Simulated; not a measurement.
# CrCaF6, PBE: a self-consistent calculation at fixed positions

Program: an electronic-structure code (development build), plane waves with its own PAW datasets. The cell is strained, with displaced atoms. It was generated, and needn't be a real material.

## Input

Lengths are in Å, energies in eV and positions fractional. Keys for the starting density, mixing and convergence are left out.

```yaml
crystal:
  lattice:
    - [2.77782, 4.793001, 0.006155]
    - [-2.764555, 4.785342, 0.020259]
    - [-0.016892, -3.179298, 4.845981]
  atoms:
    - { symbol: Cr, position: [0.980047, 0.012957, 0.991462] }
    - { symbol: Ca, position: [0.520915, 0.488135, 0.509875] }
    - { symbol: F, position: [0.223833, 0.637324, 0.759482] }
    - { symbol: F, position: [0.943724, 0.231351, 0.783336] }
    - { symbol: F, position: [0.624552, 0.916799, 0.748885] }
    - { symbol: F, position: [0.767683, 0.371654, 0.211071] }
    - { symbol: F, position: [0.07631, 0.798698, 0.233334] }
    - { symbol: F, position: [0.38592, 0.050677, 0.220686] }
kpoints:
  mp_grid: { grid: [4, 4, 4], shift: [0.0, 0.5, 0.0] }
magnetization:
  spin_polarized: false
scf:
  occupations: { method: fermi_dirac }
  lower_state_search: "off"
hamiltonian:
  pseudopotentials: { kind: paw }
  xc: pbe
basis:
  ecutwfc: 420
```

## Result

- Free energy: -10050.3832 eV per cell, -1256.2979 eV per atom (its zero depends on the PAW datasets)
- Energy extrapolated to zero smearing: -10050.1952 eV per cell
- Valence electrons: 66
- k-points at the start of the run: 32
- Spin: not polarised

Electrons near each atom are the smooth valence density's integral over a sphere (radii in Å: Cr 1.40, Ca 1.40, F 0.96). The spheres may overlap, only waves up to 11 Å⁻¹ are summed, and the values aren't ionic charges.

| Atom | Electrons |
|---|---|
| Cr 1 | 13.57 |
| Ca 2 | 8.37 |
| F 3 | 6.64 |
| F 4 | 6.65 |
| F 5 | 6.65 |
| F 6 | 6.65 |
| F 7 | 6.63 |
| F 8 | 6.62 |

Long-wave Fourier components of the smooth valence density, as its integral over the cell times exp(-iG·r), in electrons:

| h k l | d, Å | Re | Im |
|---|---|---|---|
| 0 0 1 | 4.855 | 9.00 | 1.26 |
| 0 1 0 | 4.561 | 9.53 | -0.23 |
| 1 0 0 | 4.559 | 7.87 | 1.88 |
| 1 1 -1 | 4.542 | 8.77 | -0.35 |
| 1 0 -1 | 4.012 | 19.6 | 0.00 |
| 1 1 0 | 4.012 | 20.6 | -1.87 |
| 0 1 -1 | 3.989 | 19.3 | -0.85 |
| 0 1 1 | 2.909 | 12.6 | -3.06 |
| 1 0 1 | 2.899 | 14.0 | 1.64 |
| 1 1 -2 | 2.891 | 12.1 | -0.25 |
| 1 -1 0 | 2.771 | -1.16 | 0.71 |
| 2 1 -1 | 2.770 | -2.75 | 1.73 |
| 1 2 -1 | 2.763 | 1.43 | 1.50 |
| 1 1 1 | 2.495 | 1.39 | -1.66 |

This state isn't known to be the ground state.
